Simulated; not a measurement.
# Pd3B3Ce3, a composed functional: a self-consistent calculation at fixed positions

Program: an electronic-structure code (development build), plane waves with its own PAW datasets. The cell is a known structure type with other elements put in, at an estimated volume. It was generated, and needn't be a real material.

## Input

Lengths are in Å, energies in eV and positions fractional. Keys for the starting density, mixing and convergence are left out.

```yaml
crystal:
  lattice:
    - [7.016473, 0.0, 0.0]
    - [-3.508236, 6.076444, 0.0]
    - [0.0, 0.0, 3.54672]
  atoms:
    - { symbol: Pd, position: [0.0, 0.0, 0.5] }
    - { symbol: B, position: [0.245, 0.0, 0.0] }
    - { symbol: B, position: [0.755, 0.755, 0.0] }
    - { symbol: B, position: [0.0, 0.245, 0.0] }
    - { symbol: Pd, position: [0.3333, 0.6667, 0.0] }
    - { symbol: Pd, position: [0.6667, 0.3333, 0.0] }
    - { symbol: Ce, position: [0.585, 0.0, 0.5] }
    - { symbol: Ce, position: [0.415, 0.415, 0.5] }
    - { symbol: Ce, position: [0.0, 0.585, 0.5] }
kpoints:
  mp_grid: { grid: [3, 3, 5], shift: [0.0, 0.0, 0.5] }
magnetization:
  spin_polarized: false
scf:
  occupations: { method: gaussian, width: 0.0336 }
  lower_state_search: "off"
hamiltonian:
  pseudopotentials: { kind: paw }
  xc: { exchange: rpbe, correlation: lda }
basis:
  ecutwfc: 420
```

## Result

- Free energy: -41532.4202 eV per cell, -4614.7134 eV per atom (its zero depends on the PAW datasets)
- Energy extrapolated to zero smearing: -41532.4176 eV per cell
- Valence electrons: 99
- k-points at the start of the run: 12
- Spin: not polarised

Electrons near each atom are the smooth valence density's integral over a sphere (radii in Å: Pd 1.40, B 1.15, Ce 1.40). The spheres may overlap, only waves up to 11 Å⁻¹ are summed, and the values aren't ionic charges.

| Atom | Electrons |
|---|---|
| Pd 1 | 17.39 |
| B 2 | 2.42 |
| B 3 | 2.42 |
| B 4 | 2.42 |
| Pd 5 | 17.69 |
| Pd 6 | 17.69 |
| Ce 7 | 9.58 |
| Ce 8 | 9.58 |
| Ce 9 | 9.58 |

Long-wave Fourier components of the smooth valence density, as its integral over the cell times exp(-iG·r), in electrons:

| h k l | d, Å | Re | Im |
|---|---|---|---|
| 0 1 0 | 6.076 | -4.01 | 0.00 |
| 1 0 0 | 6.076 | -4.01 | 0.00 |
| 1 -1 0 | 6.076 | -4.03 | 0.00 |
| 0 0 1 | 3.547 | 0.66 | 0.00 |
| 1 1 0 | 3.508 | 30.1 | 7.61 |
| 1 -2 0 | 3.508 | 30.1 | 7.61 |
| 2 -1 0 | 3.508 | 30.1 | -7.61 |
| 0 1 1 | 3.063 | -18.9 | 0.00 |
| 0 1 -1 | 3.063 | -18.9 | 0.00 |
| 1 0 1 | 3.063 | -18.9 | 0.00 |
| 1 0 -1 | 3.063 | -18.9 | 0.00 |
| 1 -1 1 | 3.063 | -18.9 | 0.00 |
| 1 -1 -1 | 3.063 | -18.9 | 0.00 |
| 0 2 0 | 3.038 | 7.77 | 0.00 |

This state isn't known to be the ground state.
